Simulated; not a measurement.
# Sn4Hf3, PBE: a self-consistent calculation at fixed positions

Program: an electronic-structure code (development build), plane waves with its own PAW datasets. The cell is a crystal's, with a point defect. It was generated, and needn't be a real material.

## Input

Lengths are in Å, energies in eV and positions fractional. Keys for the starting density, mixing and convergence are left out.

```yaml
crystal:
  lattice:
    - [5.579771, -0.055437, 0.072321]
    - [-0.055437, 5.614474, -0.040298]
    - [0.072321, -0.040298, 5.47404]
  atoms:
    - { symbol: Sn, position: [0.811946, 0.856949, 0.877163] }
    - { symbol: Sn, position: [0.663992, 0.11334, 0.375493] }
    - { symbol: Sn, position: [0.395394, 0.685014, 0.141661] }
    - { symbol: Sn, position: [0.175999, 0.353123, 0.639574] }
    - { symbol: Hf, position: [0.288047, 0.856551, 0.665856] }
    - { symbol: Hf, position: [0.665499, 0.349489, 0.797587] }
    - { symbol: Hf, position: [0.824611, 0.657576, 0.35285] }
kpoints:
  mp_grid: { grid: [3, 3, 4], shift: [0.5, 0.5, 0.5] }
magnetization:
  spin_polarized: false
scf:
  occupations: { method: fermi_dirac }
  lower_state_search: "off"
hamiltonian:
  pseudopotentials: { kind: paw }
  xc: pbe
basis:
  ecutwfc: 420
```

## Result

- Free energy: -71259.4192 eV per cell, -10179.9170 eV per atom (its zero depends on the PAW datasets)
- Energy extrapolated to zero smearing: -71259.3102 eV per cell
- Valence electrons: 134
- k-points at the start of the run: 18
- Spin: not polarised

Electrons near each atom are the smooth valence density's integral over a sphere (radii in Å: Sn 1.40, Hf 1.40). The spheres may overlap, only waves up to 11 Å⁻¹ are summed, and the values aren't ionic charges.

| Atom | Electrons |
|---|---|
| Sn 1 | 12.51 |
| Sn 2 | 12.48 |
| Sn 3 | 12.45 |
| Sn 4 | 12.40 |
| Hf 5 | 23.99 |
| Hf 6 | 24.04 |
| Hf 7 | 24.07 |

Long-wave Fourier components of the smooth valence density, as its integral over the cell times exp(-iG·r), in electrons:

| h k l | d, Å | Re | Im |
|---|---|---|---|
| 0 1 0 | 5.613 | -7.24 | 21.4 |
| 1 0 0 | 5.577 | -12.2 | 21.0 |
| 0 0 1 | 5.472 | -18.4 | 22.9 |
| 1 -1 0 | 3.996 | -14.3 | -20.0 |
| 1 0 1 | 3.958 | 8.86 | 1.12 |
| 0 1 -1 | 3.946 | -21.2 | -7.71 |
| 1 1 0 | 3.918 | 8.24 | -4.64 |
| 0 1 1 | 3.891 | 15.9 | 3.77 |
| 1 0 -1 | 3.856 | -23.7 | 11.8 |
| 1 -1 1 | 3.272 | 19.6 | -3.81 |
| 1 1 1 | 3.199 | 25.0 | 28.4 |
| 1 -1 -1 | 3.184 | -1.86 | 20.9 |
| 1 1 -1 | 3.173 | 7.98 | -21.0 |
| 0 2 0 | 2.807 | -23.6 | 18.1 |

This state isn't known to be the ground state.
